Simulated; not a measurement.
# Cs2Pb2F6, PBE: a self-consistent calculation at fixed positions

Program: an electronic-structure code (development build), plane waves with its own PAW datasets. The cell is strained, with displaced atoms. It was generated, and needn't be a real material.

## Input

Lengths are in Å, energies in eV and positions fractional. Keys for the starting density, mixing and convergence are left out.

```yaml
crystal:
  lattice:
    - [3.493393, 2.06721, 5.405706]
    - [-3.420322, 2.082827, 5.353385]
    - [0.05006, -3.855909, 5.271305]
  atoms:
    - { symbol: Cs, position: [0.249407, 0.198433, 0.266379] }
    - { symbol: Cs, position: [0.727933, 0.723527, 0.741311] }
    - { symbol: Pb, position: [0.041324, 0.97492, 0.946317] }
    - { symbol: Pb, position: [0.486223, 0.486562, 0.492507] }
    - { symbol: F, position: [0.772013, 0.66407, 0.303878] }
    - { symbol: F, position: [0.290473, 0.817616, 0.643974] }
    - { symbol: F, position: [0.665456, 0.276482, 0.820723] }
    - { symbol: F, position: [0.808958, 0.188812, 0.263884] }
    - { symbol: F, position: [0.161844, 0.264765, 0.803363] }
    - { symbol: F, position: [0.320189, 0.768303, 0.173587] }
kpoints:
  mp_grid: { grid: [3, 3, 4], shift: [0.0, 0.5, 0.5] }
magnetization:
  spin_polarized: false
scf:
  occupations: { method: fermi_dirac }
  lower_state_search: "off"
hamiltonian:
  pseudopotentials: { kind: paw }
  xc: pbe
basis:
  ecutwfc: 420
```

## Result

- Free energy: -40012.1655 eV per cell, -4001.2166 eV per atom (its zero depends on the PAW datasets)
- Energy extrapolated to zero smearing: -40012.1655 eV per cell
- Valence electrons: 88
- k-points at the start of the run: 18
- Spin: not polarised

Electrons near each atom are the smooth valence density's integral over a sphere (radii in Å: Cs 1.40, Pb 1.40, F 0.96). The spheres may overlap, only waves up to 11 Å⁻¹ are summed, and the values aren't ionic charges.

| Atom | Electrons |
|---|---|
| Cs 1 | 6.72 |
| Cs 2 | 6.70 |
| Pb 3 | 11.94 |
| Pb 4 | 11.82 |
| F 5 | 6.67 |
| F 6 | 6.73 |
| F 7 | 6.66 |
| F 8 | 6.66 |
| F 9 | 6.71 |
| F 10 | 6.68 |

Long-wave Fourier components of the smooth valence density, as the integral over the cell of the density times exp(-iG·r), in electrons:

| h k l | d, Å | Re | Im |
|---|---|---|---|
| 1 0 0 | 5.644 | -2.23 | -3.32 |
| 0 1 0 | 5.616 | 1.73 | 0.00 |
| 0 0 1 | 5.494 | -0.32 | 1.75 |
| 1 1 1 | 5.340 | 0.78 | 0.50 |
| 1 1 0 | 4.851 | 21.4 | -13.2 |
| 1 0 1 | 4.783 | 20.5 | -1.02 |
| 0 1 1 | 4.710 | 19.7 | -2.42 |
| 1 -1 0 | 3.457 | 12.8 | -3.75 |
| 0 1 -1 | 3.438 | 11.9 | -5.88 |
| 1 0 -1 | 3.424 | 11.1 | -2.76 |
| 2 1 1 | 3.374 | 13.3 | -1.92 |
| 1 2 1 | 3.337 | 11.6 | 4.13 |
| 1 1 2 | 3.264 | 11.9 | 3.67 |
| 1 -1 1 | 2.939 | 1.09 | 1.70 |

This state isn't known to be the ground state.
